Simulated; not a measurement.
# La3Mg3Tl3, r2SCAN: a self-consistent calculation at fixed positions

Program: an electronic-structure code (development build), plane waves with its own PAW datasets. The cell is strained, with displaced atoms. It was generated, and needn't be a real material.

## Input

Lengths are in Å, energies in eV and positions fractional. Keys for the starting density, mixing and convergence are left out.

```yaml
crystal:
  lattice:
    - [7.709683, 0.139024, -0.140649]
    - [-3.734444, 6.674236, 0.182335]
    - [-0.08602, 0.079103, 4.916315]
  atoms:
    - { symbol: La, position: [0.452249, 0.010424, 0.05391] }
    - { symbol: La, position: [0.57325, 0.565287, 0.041274] }
    - { symbol: La, position: [0.996063, 0.420233, 0.99932] }
    - { symbol: Mg, position: [0.773939, 0.00826, 0.451031] }
    - { symbol: Mg, position: [0.242252, 0.216379, 0.501843] }
    - { symbol: Mg, position: [0.007527, 0.794903, 0.504779] }
    - { symbol: Tl, position: [0.966322, 0.008788, 0.030375] }
    - { symbol: Tl, position: [0.686602, 0.337152, 0.503135] }
    - { symbol: Tl, position: [0.325703, 0.645498, 0.52484] }
kpoints:
  mp_grid: { grid: [3, 3, 4], shift: [0.5, 0.0, 0.0] }
magnetization:
  spin_polarized: false
scf:
  occupations: { method: cold, width: 0.0255 }
  lower_state_search: "off"
hamiltonian:
  pseudopotentials: { kind: paw }
  xc: r2scan
basis:
  ecutwfc: 500
```

## Result

- Free energy: -58952.0610 eV per cell, -6550.2290 eV per atom (its zero depends on the PAW datasets)
- Energy extrapolated to zero smearing: -58952.0609 eV per cell
- Valence electrons: 102
- k-points at the start of the run: 19
- Spin: not polarised

Electrons near each atom are the smooth valence density's integral over a sphere (radii in Å: La 1.40, Mg 1.40, Tl 1.40). The spheres may overlap, only waves up to 11 Å⁻¹ are summed, and the values aren't ionic charges.

| Atom | Electrons |
|---|---|
| La 1 | 8.16 |
| La 2 | 8.17 |
| La 3 | 8.19 |
| Mg 4 | 9.03 |
| Mg 5 | 8.88 |
| Mg 6 | 8.88 |
| Tl 7 | 11.53 |
| Tl 8 | 11.52 |
| Tl 9 | 11.46 |

Long-wave Fourier components of the smooth valence density, as its integral over the cell times exp(-iG·r), in electrons:

| h k l | d, Å | Re | Im |
|---|---|---|---|
| 1 0 0 | 6.795 | 4.95 | 3.76 |
| 0 1 0 | 6.738 | 5.06 | -3.23 |
| 1 -1 0 | 6.583 | 4.29 | 3.24 |
| 0 0 1 | 4.912 | -14.5 | -6.61 |
| 0 1 1 | 4.034 | 1.80 | -5.88 |
| 1 -1 -1 | 4.030 | 1.22 | 5.69 |
| 1 0 -1 | 4.010 | -1.79 | 2.56 |
| 1 0 1 | 3.952 | 6.23 | 4.07 |
| 1 1 0 | 3.944 | 16.1 | 6.16 |
| 0 1 -1 | 3.907 | 3.31 | 5.26 |
| 2 -1 0 | 3.851 | 12.6 | -3.14 |
| 1 -1 1 | 3.850 | 3.44 | 1.35 |
| 1 -2 0 | 3.820 | 14.7 | 2.45 |
| 2 0 0 | 3.398 | 1.48 | 3.90 |

This state isn't known to be the ground state.
